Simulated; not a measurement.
# HoI4, PBE: a self-consistent calculation at fixed positions

Program: an electronic-structure code (development build), plane waves with its own PAW datasets. The system is an isolated atom, molecule or cluster in a periodic box.

## Input

Lengths are in Å, energies in eV and positions fractional. Keys for the starting density, mixing and convergence are left out.

```yaml
crystal:
  lattice:
    - [16.396979, 0.0, 0.0]
    - [0.0, 16.511315, 0.0]
    - [0.0, 0.0, 16.54216]
  atoms:
    - { symbol: Ho, position: [0.497555119, 0.525757657, 0.517579533], spin: 4 }
    - { symbol: I, position: [0.644865623, 0.581201155, 0.647982439] }
    - { symbol: I, position: [0.440970426, 0.352675164, 0.573764264] }
    - { symbol: I, position: [0.574173687, 0.515512324, 0.352017561] }
    - { symbol: I, position: [0.355134377, 0.647324836, 0.531369737] }
kpoints:
  mp_grid: { grid: [1, 1, 1], shift: [0.0, 0.0, 0.0] }
magnetization:
  spin_polarized: true
scf:
  occupations: { method: fermi_dirac }
hamiltonian:
  pseudopotentials: { kind: paw }
  xc: pbe
basis:
  ecutwfc: 420
```

## Result

- Free energy: -41373.9202 eV per cell, -8274.7840 eV per atom (its zero depends on the PAW datasets)
- Energy extrapolated to zero smearing: -41373.7329 eV per cell
- Valence electrons: 89
- k-points at the start of the run: 1
- Spin: collinear
- Total spin moment of the cell: about 4.4 μB

Electrons near each atom are the smooth valence density's integral over a sphere (radii in Å: Ho 1.40, I 1.40). The spheres may overlap, only waves up to 11 Å⁻¹ are summed, and the values aren't ionic charges. The spin moments are the program's own, from other spheres that don't overlap.

| Atom | Electrons | Spin moment, μB |
|---|---|---|
| Ho 1 | 18.61 | 3.67 |
| I 2 | 14.98 | 0.27 |
| I 3 | 15.01 | 0.09 |
| I 4 | 15.04 | 0.06 |
| I 5 | 15.03 | 0.10 |

Long-wave Fourier components of the smooth valence density, as its integral over the cell times exp(-iG·r), in electrons:

| h k l | d, Å | Re | Im |
|---|---|---|---|
| 0 0 1 | 16.542 | -71.5 | 13.0 |
| 0 1 0 | 16.511 | -71.4 | 13.0 |
| 1 0 0 | 16.397 | -71.3 | 1.13 |
| 0 1 1 | 11.686 | 54.1 | -16.9 |
| 0 1 -1 | 11.686 | 58.5 | -3.16 |
| 1 0 1 | 11.645 | 58.8 | -1.14 |
| 1 0 -1 | 11.645 | 57.3 | 13.5 |
| 1 1 0 | 11.635 | 56.8 | -12.3 |
| 1 -1 0 | 11.635 | 59.5 | -1.58 |
| 1 1 1 | 9.517 | -49.0 | 2.12 |
| 1 1 -1 | 9.517 | -47.6 | 5.59 |
| 1 -1 1 | 9.517 | -44.2 | 3.37 |
| 1 -1 -1 | 9.517 | -45.7 | -11.1 |
| 0 0 2 | 8.271 | 33.7 | -22.8 |

This state isn't known to be the ground state.
